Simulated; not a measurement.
# Na4B4Y2, PBEsol: a self-consistent calculation at fixed positions

Program: an electronic-structure code (development build), plane waves with its own PAW datasets. The cell is a known structure type with other elements put in, at an estimated volume. It was generated, and needn't be a real material.

## Input

Lengths are in Å, energies in eV and positions fractional. Keys for the starting density, mixing and convergence are left out.

```yaml
crystal:
  lattice:
    - [0.0, 4.906805, 3.051697]
    - [0.0, -4.906805, 3.051697]
    - [5.747866, 0.0, -3.051697]
  atoms:
    - { symbol: Na, position: [0.74763, 0.49763, 0.99526] }
    - { symbol: Na, position: [0.00237, 0.75237, 0.50474] }
    - { symbol: Na, position: [0.25237, 0.50237, 0.00474] }
    - { symbol: Na, position: [0.99763, 0.24763, 0.49526] }
    - { symbol: B, position: [0.696, 0.804, 0.25] }
    - { symbol: B, position: [0.054, 0.446, 0.25] }
    - { symbol: B, position: [0.304, 0.196, 0.75] }
    - { symbol: B, position: [0.946, 0.554, 0.75] }
    - { symbol: "Y", position: [0.375, 0.125, 0.25] }
    - { symbol: "Y", position: [0.625, 0.875, 0.75] }
kpoints:
  mp_grid: { grid: [4, 4, 3], shift: [0.5, 0.5, 0.0] }
magnetization:
  spin_polarized: false
scf:
  occupations: { method: gaussian, width: 0.1941 }
  lower_state_search: "off"
hamiltonian:
  pseudopotentials: { kind: paw }
  xc: pbesol
basis:
  ecutwfc: 420
```

## Result

- Free energy: -14088.0644 eV per cell, -1408.8064 eV per atom (its zero depends on the PAW datasets)
- Energy extrapolated to zero smearing: -14087.9938 eV per cell
- Valence electrons: 70
- k-points at the start of the run: 16
- Spin: not polarised

Electrons near each atom are the smooth valence density's integral over a sphere (radii in Å: Na 1.40, B 1.15, Y 1.40). The spheres may overlap, only waves up to 11 Å⁻¹ are summed, and the values aren't ionic charges.

| Atom | Electrons |
|---|---|
| Na 1 | 8.96 |
| Na 2 | 8.96 |
| Na 3 | 8.96 |
| Na 4 | 8.96 |
| B 5 | 2.32 |
| B 6 | 2.32 |
| B 7 | 2.32 |
| B 8 | 2.32 |
| Y 9 | 8.68 |
| Y 10 | 8.68 |

Long-wave Fourier components of the smooth valence density, as its integral over the cell times exp(-iG·r), in electrons:

| h k l | d, Å | Re | Im |
|---|---|---|---|
| 0 1 0 | 4.725 | -7.13 | 0.00 |
| 0 1 -1 | 4.725 | -7.13 | 0.00 |
| 1 0 0 | 4.725 | 7.13 | 0.00 |
| 1 0 -1 | 4.725 | -7.13 | 0.00 |
| 1 -1 1 | 3.732 | -7.38 | 0.00 |
| 1 -1 -1 | 3.732 | 7.38 | 0.00 |
| 0 1 1 | 3.081 | -19.8 | 0.00 |
| 0 1 -2 | 3.081 | -19.8 | 0.00 |
| 1 0 1 | 3.081 | -19.8 | 0.00 |
| 1 0 -2 | 3.081 | 19.8 | 0.00 |
| 0 0 2 | 2.874 | 11.4 | 0.00 |
| 1 -2 0 | 2.797 | -2.87 | 0.00 |
| 1 -2 1 | 2.797 | 2.87 | 0.00 |
| 2 -1 0 | 2.797 | 2.87 | 0.00 |

This state isn't known to be the ground state.
